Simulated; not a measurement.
# Pt2Cu2As2Br3, a composed functional: a self-consistent calculation at fixed positions

Program: an electronic-structure code (development build), plane waves with its own PAW datasets. The cell is a crystal's, with a point defect. It was generated, and needn't be a real material.

## Input

Lengths are in Å, energies in eV and positions fractional. Keys for the starting density, mixing and convergence are left out.

```yaml
crystal:
  lattice:
    - [-6.209857, -0.016385, -0.011356]
    - [0.007289, -0.030696, 3.929101]
    - [0.02587, 8.187767, 1.899677]
  atoms:
    - { symbol: Pt, position: [0.75626, 0.860349, 0.364126] }
    - { symbol: Pt, position: [0.246846, 0.244229, 0.638758] }
    - { symbol: Cu, position: [0.757576, 0.596866, 0.909237] }
    - { symbol: Cu, position: [0.250532, 0.501646, 0.090745] }
    - { symbol: As, position: [0.141381, 0.821065, 0.453535] }
    - { symbol: As, position: [0.638459, 0.294537, 0.538859] }
    - { symbol: Br, position: [0.352475, 0.631771, 0.833795] }
    - { symbol: Br, position: [0.850739, 0.469761, 0.1722] }
    - { symbol: Br, position: [0.34606, 0.931625, 0.227361] }
kpoints:
  mp_grid: { grid: [2, 3, 1], shift: [0, 0, 0] }
magnetization:
  spin_polarized: false
scf:
  occupations: { method: methfessel_paxton, width: 0.0755 }
hamiltonian:
  pseudopotentials: { kind: paw }
  xc:
    exchange: hjs_pbesol
    correlation: pbesol
    exx: { coeff: 0.239, omega: 0.185 }
total_charge: 2
basis:
  ecutwfc: 420
```

## Result

The hybrid ran on the mesh above. Its free energy and density were then corrected to a 3×5×3 mesh, by adding the change that a PBEsol run showed between the two meshes.

- Free energy: -55957.5993 eV per cell, -6217.5110 eV per atom (its zero depends on the PAW datasets)
- Valence electrons: 123
- k-points at the start of the run: 4
- Spin: not polarised

Electrons near each atom are the smooth valence density's integral over a sphere (radii in Å: Pt 1.40, Cu 1.40, As 1.40, Br 1.40). The spheres may overlap, only waves up to 11 Å⁻¹ are summed, and the values aren't ionic charges.

| Atom | Electrons |
|---|---|
| Pt 1 | 16.96 |
| Pt 2 | 16.84 |
| Cu 3 | 18.17 |
| Cu 4 | 18.74 |
| As 5 | 14.05 |
| As 6 | 13.74 |
| Br 7 | 6.20 |
| Br 8 | 6.22 |
| Br 9 | 6.25 |

Long-wave Fourier components of the smooth valence density, as its integral over the cell times exp(-iG·r), in electrons:

| h k l | d, Å | Re | Im |
|---|---|---|---|
| 0 0 1 | 8.202 | -11.2 | -6.61 |
| 1 0 0 | 6.210 | -1.71 | -4.72 |
| 1 0 -1 | 4.964 | -2.04 | 5.53 |
| 1 0 1 | 4.938 | 1.65 | -7.37 |
| 0 0 2 | 4.101 | 21.3 | -0.13 |
| 0 1 0 | 3.834 | -21.6 | 9.38 |
| 0 1 1 | 3.807 | -17.9 | 2.89 |
| 1 0 -2 | 3.431 | 41.0 | -1.77 |
| 1 0 2 | 3.414 | -37.8 | 8.21 |
| 1 -1 0 | 3.266 | 12.9 | -9.58 |
| 1 1 0 | 3.259 | -8.28 | 11.3 |
| 1 -1 -1 | 3.253 | -12.4 | 4.79 |
| 1 1 1 | 3.239 | 2.27 | -13.7 |
| 0 1 -1 | 3.215 | -46.6 | 18.3 |

This state isn't known to be the ground state.
